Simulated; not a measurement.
# NC2SiH5, r2SCAN: a self-consistent calculation at fixed positions

Program: an electronic-structure code (development build), plane waves with its own PAW datasets. The system is an isolated atom, molecule or cluster in a periodic box.

## Input

Lengths are in Å, energies in eV and positions fractional. Keys for the starting density, mixing and convergence are left out.

```yaml
crystal:
  lattice:
    - [14.631299, 0.0, 0.0]
    - [0.0, 13.874062, 0.0]
    - [0.0, 0.0, 15.54915]
  atoms:
    - { symbol: "N", position: [0.401885742, 0.478882144, 0.372951101] }
    - { symbol: C, position: [0.41689897, 0.492625545, 0.443776779] }
    - { symbol: C, position: [0.438103438, 0.513260781, 0.543097966] }
    - { symbol: Si, position: [0.560431295, 0.489322249, 0.560032367] }
    - { symbol: H, position: [0.420291432, 0.582020553, 0.553726439] }
    - { symbol: H, position: [0.39634708, 0.461803271, 0.579425613] }
    - { symbol: H, position: [0.570963733, 0.417979447, 0.627048899] }
    - { symbol: H, position: [0.599960732, 0.455480721, 0.480085911] }
    - { symbol: H, position: [0.60365292, 0.575759885, 0.581952884] }
kpoints:
  mp_grid: { grid: [1, 1, 1], shift: [0.0, 0.0, 0.0] }
magnetization:
  spin_polarized: false
scf:
  occupations: { method: methfessel_paxton, width: 0.0294 }
  lower_state_search: "off"
hamiltonian:
  pseudopotentials: { kind: paw }
  xc: r2scan
basis:
  ecutwfc: 500
```

## Result

- Free energy: -1605.5525 eV per cell, -178.3947 eV per atom (its zero depends on the PAW datasets)
- Energy extrapolated to zero smearing: -1605.5525 eV per cell
- Valence electrons: 22
- k-points at the start of the run: 1
- Spin: not polarised

Electrons near each atom are the smooth valence density's integral over a sphere (radii in Å: N 1.02, C 1.06, Si 1.40, H 0.66). The spheres may overlap, only waves up to 11 Å⁻¹ are summed, and the values aren't ionic charges.

| Atom | Electrons |
|---|---|
| N 1 | 5.31 |
| C 2 | 4.80 |
| C 3 | 4.54 |
| Si 4 | 4.37 |
| H 5 | 0.99 |
| H 6 | 0.86 |
| H 7 | 0.76 |
| H 8 | 0.75 |
| H 9 | 0.79 |

Long-wave Fourier components of the smooth valence density, as its integral over the cell times exp(-iG·r), in electrons:

| h k l | d, Å | Re | Im |
|---|---|---|---|
| 0 0 1 | 15.549 | -18.6 | -0.84 |
| 1 0 0 | 14.631 | -18.6 | -4.37 |
| 0 1 0 | 13.874 | -20.9 | -0.87 |
| 1 0 1 | 10.656 | 12.8 | 3.90 |
| 1 0 -1 | 10.656 | 18.8 | 3.03 |
| 0 1 1 | 10.352 | 17.2 | 1.54 |
| 0 1 -1 | 10.352 | 18.2 | -0.49 |
| 1 1 0 | 10.068 | 17.6 | 5.07 |
| 1 -1 0 | 10.068 | 17.7 | 3.65 |
| 1 1 1 | 8.451 | -11.8 | -4.10 |
| 1 1 -1 | 8.451 | -18.2 | -3.65 |
| 1 -1 1 | 8.451 | -12.6 | -4.00 |
| 1 -1 -1 | 8.451 | -17.5 | -2.06 |
| 0 0 2 | 7.775 | 10.6 | 0.31 |

This state isn't known to be the ground state.
